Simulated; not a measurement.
# Cr2SiF6, PBE: a self-consistent calculation at fixed positions

Program: an electronic-structure code (development build), plane waves with its own PAW datasets. The cell is a known structure type with other elements put in, at an estimated volume. It was generated, and needn't be a real material.

## Input

Lengths are in Å, energies in eV and positions fractional. Keys for the starting density, mixing and convergence are left out.

```yaml
crystal:
  lattice:
    - [0.0, 3.580239, 3.580239]
    - [3.580239, 0.0, 3.580239]
    - [3.580239, 3.580239, 0.0]
  atoms:
    - { symbol: Cr, position: [0.25, 0.25, 0.25] }
    - { symbol: Cr, position: [0.75, 0.75, 0.75] }
    - { symbol: Si, position: [0.0, 0.0, 0.0] }
    - { symbol: F, position: [0.7933, 0.2067, 0.2067] }
    - { symbol: F, position: [0.2067, 0.7933, 0.2067] }
    - { symbol: F, position: [0.2067, 0.7933, 0.7933] }
    - { symbol: F, position: [0.7933, 0.2067, 0.7933] }
    - { symbol: F, position: [0.2067, 0.2067, 0.7933] }
    - { symbol: F, position: [0.7933, 0.7933, 0.2067] }
kpoints:
  mp_grid: { grid: [4, 4, 4], shift: [0.0, 0.0, 0.0] }
magnetization:
  spin_polarized: false
scf:
  occupations: { method: fermi_dirac, width: 0.1032 }
  lower_state_search: "off"
hamiltonian:
  pseudopotentials: { kind: paw }
  xc: pbe
basis:
  ecutwfc: 420
```

## Result

- Free energy: -12228.2109 eV per cell, -1358.6901 eV per atom (its zero depends on the PAW datasets)
- Energy extrapolated to zero smearing: -12227.7993 eV per cell
- Valence electrons: 74
- k-points at the start of the run: 8
- Spin: not polarised

Electrons near each atom are the smooth valence density's integral over a sphere (radii in Å: Cr 1.40, Si 1.40, F 0.96). The spheres may overlap, only waves up to 11 Å⁻¹ are summed, and the values aren't ionic charges.

| Atom | Electrons |
|---|---|
| Cr 1 | 12.83 |
| Cr 2 | 12.83 |
| Si 3 | 15.88 |
| F 4 | 6.98 |
| F 5 | 6.98 |
| F 6 | 6.98 |
| F 7 | 6.98 |
| F 8 | 6.98 |
| F 9 | 6.98 |

Long-wave Fourier components of the smooth valence density, as its integral over the cell times exp(-iG·r), in electrons:

| h k l | d, Å | Re | Im |
|---|---|---|---|
| 0 0 1 | 4.134 | 11.8 | 0.00 |
| 0 1 0 | 4.134 | 11.8 | 0.00 |
| 1 0 0 | 4.134 | 11.8 | 0.00 |
| 1 1 1 | 4.134 | 11.8 | 0.00 |
| 0 1 1 | 3.580 | -5.88 | 0.00 |
| 1 0 1 | 3.580 | -5.88 | 0.00 |
| 1 1 0 | 3.580 | -5.88 | 0.00 |
| 0 1 -1 | 2.532 | 10.4 | 0.00 |
| 1 0 -1 | 2.532 | 10.4 | 0.00 |
| 1 1 2 | 2.532 | 10.4 | 0.00 |
| 1 2 1 | 2.532 | 10.4 | 0.00 |
| 1 -1 0 | 2.532 | 10.4 | 0.00 |
| 2 1 1 | 2.532 | 10.4 | 0.00 |
| 0 1 2 | 2.159 | -1.40 | 0.00 |

This state isn't known to be the ground state.
